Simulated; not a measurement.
# Se2O6Ge2, r2SCAN: a self-consistent calculation at fixed positions

Program: an electronic-structure code (development build), plane waves with its own PAW datasets. The cell is a known structure type with other elements put in, then strained and with its atoms displaced. It was generated, and needn't be a real material.

## Input

Lengths are in Å, energies in eV and positions fractional. Keys for the starting density, mixing and convergence are left out.

```yaml
crystal:
  lattice:
    - [4.280325, 0.006358, 0.027978]
    - [0.007717, 5.152979, 0.020264]
    - [-1.721888, 0.020723, 6.063215]
  atoms:
    - { symbol: Se, position: [0.104349, 0.768426, 0.148983] }
    - { symbol: Se, position: [0.881954, 0.252302, 0.830219] }
    - { symbol: O, position: [0.709854, 0.735217, 0.118949] }
    - { symbol: O, position: [0.280923, 0.262536, 0.871859] }
    - { symbol: Ge, position: [0.616131, 0.272264, 0.305146] }
    - { symbol: Ge, position: [0.326987, 0.745842, 0.698326] }
    - { symbol: O, position: [0.202269, 0.512627, 0.327228] }
    - { symbol: O, position: [0.785937, 0.02722, 0.678623] }
    - { symbol: O, position: [0.801682, 0.48019, 0.643655] }
    - { symbol: O, position: [0.184553, 0.979235, 0.321099] }
kpoints:
  mp_grid: { grid: [4, 4, 3], shift: [0.0, 0.0, 0.0] }
magnetization:
  spin_polarized: false
scf:
  occupations: { method: gaussian, width: 0.0168 }
  lower_state_search: "off"
hamiltonian:
  pseudopotentials: { kind: paw }
  xc: r2scan
basis:
  ecutwfc: 500
```

## Result

- Free energy: -22962.8324 eV per cell, -2296.2832 eV per atom (its zero depends on the PAW datasets)
- Energy extrapolated to zero smearing: -22962.8324 eV per cell
- Valence electrons: 96
- k-points at the start of the run: 26
- Spin: not polarised

Electrons near each atom are the smooth valence density's integral over a sphere (radii in Å: Se 1.40, O 0.95, Ge 1.40). The spheres may overlap, only waves up to 11 Å⁻¹ are summed, and the values aren't ionic charges.

| Atom | Electrons |
|---|---|
| Se 1 | 17.84 |
| Se 2 | 18.27 |
| O 3 | 5.81 |
| O 4 | 5.81 |
| Ge 5 | 12.29 |
| Ge 6 | 12.13 |
| O 7 | 5.79 |
| O 8 | 6.08 |
| O 9 | 5.87 |
| O 10 | 6.02 |

Long-wave Fourier components of the smooth valence density, as its integral over the cell times exp(-iG·r), in electrons:

| h k l | d, Å | Re | Im |
|---|---|---|---|
| 0 0 1 | 6.074 | 4.21 | 0.71 |
| 0 1 0 | 5.153 | -1.60 | -0.51 |
| 1 0 0 | 4.125 | 9.90 | -1.29 |
| 0 1 1 | 3.945 | 11.4 | 2.32 |
| 1 0 -1 | 3.936 | 16.8 | -2.72 |
| 0 1 -1 | 3.914 | -7.66 | 1.57 |
| 1 1 0 | 3.228 | 24.9 | 1.61 |
| 1 -1 0 | 3.212 | -20.4 | -4.27 |
| 1 -1 -1 | 3.128 | 32.0 | 5.82 |
| 1 1 -1 | 3.127 | -25.6 | -0.66 |
| 1 0 1 | 3.055 | 2.25 | 1.48 |
| 0 0 2 | 3.037 | -32.7 | -1.46 |
| 1 0 -2 | 2.833 | -1.92 | 4.21 |
| 1 1 1 | 2.636 | 15.6 | 0.96 |

This state isn't known to be the ground state.
